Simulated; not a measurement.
# ScGePt2, PBE: a self-consistent calculation at fixed positions

Program: an electronic-structure code (development build), plane waves with its own PAW datasets. The cell is a known structure type with other elements put in, then strained and with its atoms displaced. It was generated, and needn't be a real material.

## Input

Lengths are in Å, energies in eV and positions fractional. Keys for the starting density, mixing and convergence are left out.

```yaml
crystal:
  lattice:
    - [-0.09905, 3.021654, 3.046256]
    - [2.989082, -0.108901, 3.056107]
    - [2.947963, 2.990386, -0.067783]
  atoms:
    - { symbol: Sc, position: [0.476169, 0.514789, 0.497227] }
    - { symbol: Ge, position: [0.995314, 0.045909, 0.928417] }
    - { symbol: Pt, position: [0.27176, 0.223243, 0.254324] }
    - { symbol: Pt, position: [0.730669, 0.792235, 0.73923] }
kpoints:
  mp_grid: { grid: [5, 5, 5], shift: [0.0, 0.5, 0.0] }
magnetization:
  spin_polarized: false
scf:
  occupations: { method: fermi_dirac }
  lower_state_search: "off"
hamiltonian:
  pseudopotentials: { kind: paw }
  xc: pbe
basis:
  ecutwfc: 420
```

## Result

- Free energy: -31478.5431 eV per cell, -7869.6358 eV per atom (its zero depends on the PAW datasets)
- Energy extrapolated to zero smearing: -31478.5132 eV per cell
- Valence electrons: 61
- k-points at the start of the run: 63
- Spin: not polarised

Electrons near each atom are the smooth valence density's integral over a sphere (radii in Å: Sc 1.40, Ge 1.40, Pt 1.40). The spheres may overlap, only waves up to 11 Å⁻¹ are summed, and the values aren't ionic charges.

| Atom | Electrons |
|---|---|
| Sc 1 | 10.23 |
| Ge 2 | 13.51 |
| Pt 3 | 17.42 |
| Pt 4 | 17.36 |

Long-wave Fourier components of the smooth valence density, as its integral over the cell times exp(-iG·r), in electrons:

| h k l | d, Å | Re | Im |
|---|---|---|---|
| 0 1 0 | 3.587 | 8.24 | -2.58 |
| 1 0 0 | 3.573 | 0.10 | -0.76 |
| 0 0 1 | 3.522 | 1.02 | 4.41 |
| 1 1 1 | 3.420 | 2.11 | 1.46 |
| 1 1 0 | 3.084 | -6.22 | -0.89 |
| 1 0 1 | 3.057 | -6.77 | 5.37 |
| 0 1 1 | 3.015 | -5.63 | 1.71 |
| 0 1 -1 | 2.200 | 24.7 | -6.75 |
| 1 -1 0 | 2.199 | 25.9 | 4.12 |
| 1 0 -1 | 2.178 | 26.3 | -2.97 |
| 2 1 1 | 2.143 | 26.1 | 2.03 |
| 1 2 1 | 2.135 | 25.7 | -2.01 |
| 1 1 2 | 2.099 | 24.2 | 4.66 |
| 1 -1 1 | 1.877 | -2.92 | 3.61 |

This state isn't known to be the ground state.
